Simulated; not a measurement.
# Y2Rh6B2, r2SCAN +U: a self-consistent calculation at fixed positions

Program: an electronic-structure code (development build), plane waves with its own PAW datasets. The cell is strained, with displaced atoms. It was generated, and needn't be a real material.

## Input

Lengths are in Å, energies in eV and positions fractional. Keys for the starting density, mixing and convergence are left out.

```yaml
crystal:
  lattice:
    - [4.160468, 0.010888, -4.167247]
    - [0.004239, 4.173446, -0.006649]
    - [4.161861, -0.00241, 4.16864]
  atoms:
    - { symbol: "Y", position: [0.993057, 0.997053, 0.986448] }
    - { symbol: "Y", position: [0.485143, 0.005144, 0.50764] }
    - { symbol: Rh, position: [0.249891, 0.484202, 0.75528] }
    - { symbol: Rh, position: [0.747498, 0.495396, 0.238293] }
    - { symbol: Rh, position: [0.999782, 0.005776, 0.497252] }
    - { symbol: Rh, position: [0.491041, 0.997577, 0.022244] }
    - { symbol: Rh, position: [0.253247, 0.474044, 0.24779] }
    - { symbol: Rh, position: [0.737759, 0.513102, 0.75757] }
    - { symbol: B, position: [0.976001, 0.495438, 0.495204] }
    - { symbol: B, position: [0.484807, 0.5021, 0.988253] }
kpoints:
  mp_grid: { grid: [3, 4, 3], shift: [0.0, 0.0, 0.5] }
magnetization:
  spin_polarized: false
scf:
  occupations: { method: fermi_dirac, width: 0.1186 }
  lower_state_search: "off"
hamiltonian:
  pseudopotentials: { kind: paw }
  xc: r2scan
  hubbard:
    projectors: all-electron-ortho-atomic
    sites: [{ species: Rh, l: d, u_eff: 3.71 }]
basis:
  ecutwfc: 500
```

## Result

- Free energy: -46517.6147 eV per cell, -4651.7615 eV per atom (its zero depends on the PAW datasets)
- Energy extrapolated to zero smearing: -46517.5007 eV per cell
- Valence electrons: 130
- k-points at the start of the run: 19
- Spin: not polarised

Electrons near each atom are the smooth valence density's integral over a sphere (radii in Å: Y 1.40, Rh 1.40, B 1.15). The spheres may overlap, only waves up to 11 Å⁻¹ are summed, and the values aren't ionic charges.

| Atom | Electrons |
|---|---|
| Y 1 | 8.91 |
| Y 2 | 8.91 |
| Rh 3 | 16.68 |
| Rh 4 | 16.62 |
| Rh 5 | 16.61 |
| Rh 6 | 16.64 |
| Rh 7 | 16.60 |
| Rh 8 | 16.67 |
| B 9 | 3.27 |
| B 10 | 3.57 |

Eigenvalues of the Hubbard occupation matrices (for one spin):

- Rh 3 4d: 0.78 0.78 0.84 0.90 0.94
- Rh 4 4d: 0.77 0.77 0.84 0.90 0.94
- Rh 5 4d: 0.78 0.79 0.84 0.90 0.94
- Rh 6 4d: 0.76 0.78 0.85 0.90 0.94
- Rh 7 4d: 0.77 0.78 0.85 0.89 0.94
- Rh 8 4d: 0.78 0.79 0.84 0.90 0.94

Long-wave Fourier components of the smooth valence density, as its integral over the cell times exp(-iG·r), in electrons:

| h k l | d, Å | Re | Im |
|---|---|---|---|
| 0 0 1 | 5.891 | 2.36 | -1.08 |
| 1 0 0 | 5.888 | -1.65 | -1.17 |
| 0 1 0 | 4.173 | -16.0 | -3.20 |
| 1 0 -1 | 4.168 | -16.2 | -0.43 |
| 1 0 1 | 4.161 | -16.3 | 1.86 |
| 1 1 0 | 3.411 | -2.37 | -1.60 |
| 0 1 -1 | 3.407 | -0.06 | 2.18 |
| 0 1 1 | 3.404 | -4.20 | -0.28 |
| 1 -1 0 | 3.399 | 5.16 | -0.77 |
| 1 1 -1 | 2.954 | -8.39 | -1.75 |
| 1 1 1 | 2.950 | -8.71 | 1.38 |
| 0 0 2 | 2.945 | -8.93 | -2.01 |
| 1 -1 -1 | 2.944 | -8.14 | -3.10 |
| 2 0 0 | 2.944 | -8.71 | 1.75 |

This state isn't known to be the ground state.
